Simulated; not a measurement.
# CsF6Nb, LDA with spin-orbit coupling: a self-consistent calculation at fixed positions

Program: an electronic-structure code (development build), plane waves with its own PAW datasets. The cell is strained, with displaced atoms. It was generated, and needn't be a real material.

## Input

Lengths are in Å, energies in eV and positions fractional. Keys for the starting density, mixing and convergence are left out.

```yaml
crystal:
  lattice:
    - [3.914388, 2.353812, 2.683091]
    - [-3.984798, 2.364517, 2.77594]
    - [-0.025934, -4.671525, 2.690453]
  atoms:
    - { symbol: Cs, position: [0.998384, 0.999529, 0.00553] }
    - { symbol: F, position: [0.211664, 0.584443, 0.311267] }
    - { symbol: F, position: [0.312143, 0.205327, 0.584052] }
    - { symbol: F, position: [0.576845, 0.31436, 0.204639] }
    - { symbol: F, position: [0.802362, 0.417433, 0.689271] }
    - { symbol: F, position: [0.686609, 0.803553, 0.410109] }
    - { symbol: F, position: [0.413271, 0.685556, 0.783715] }
    - { symbol: Nb, position: [0.500346, 0.504916, 0.493635], spin: 1, spin_axis: [-0.00481, -0.86655, 0.49907] }
kpoints:
  mp_grid: { grid: [4, 4, 4], shift: [0.5, 0.5, 0.0] }
magnetization:
  noncollinear: true
  spin_orbit: true
scf:
  occupations: { method: fermi_dirac, width: 0.0137 }
hamiltonian:
  pseudopotentials: { kind: paw_fr }
  xc: lda
basis:
  ecutwfc: 420
```

## Result

- Free energy: -14723.3556 eV per cell, -1840.4195 eV per atom (its zero depends on the PAW datasets)
- Energy extrapolated to zero smearing: -14723.3556 eV per cell
- Valence electrons: 64
- k-points at the start of the run: 64
- Spin: spinor wavefunctions, with every site's spin moment under 0.01 μB

Electrons near each atom are the smooth valence density's integral over a sphere (radii in Å: Cs 1.40, F 0.96, Nb 1.40). The spheres may overlap, only waves up to 11 Å⁻¹ are summed, and the values aren't ionic charges.

| Atom | Electrons |
|---|---|
| Cs 1 | 6.66 |
| F 2 | 6.75 |
| F 3 | 6.68 |
| F 4 | 6.72 |
| F 5 | 6.70 |
| F 6 | 6.68 |
| F 7 | 6.72 |
| Nb 8 | 12.51 |

Long-wave Fourier components of the smooth valence density, as its integral over the cell times exp(-iG·r), in electrons:

| h k l | d, Å | Re | Im |
|---|---|---|---|
| 0 1 0 | 5.331 | -16.2 | 0.24 |
| 0 0 1 | 5.293 | -16.6 | -0.63 |
| 1 0 0 | 5.217 | -16.5 | -0.43 |
| 0 1 -1 | 4.035 | 11.8 | -0.29 |
| 1 0 -1 | 4.026 | 12.3 | -0.48 |
| 1 -1 0 | 3.949 | 12.0 | 0.84 |
| 1 1 0 | 3.542 | 12.0 | 0.21 |
| 0 1 1 | 3.528 | 12.0 | -0.59 |
| 1 0 1 | 3.468 | 12.3 | 1.15 |
| 1 1 -1 | 3.241 | -9.05 | 0.82 |
| 1 -1 -1 | 3.186 | -8.30 | 0.18 |
| 1 -1 1 | 3.145 | -7.95 | -1.92 |
| 1 1 1 | 2.716 | 21.2 | -0.03 |
| 0 2 0 | 2.666 | -2.21 | 0.06 |

This state isn't known to be the ground state.
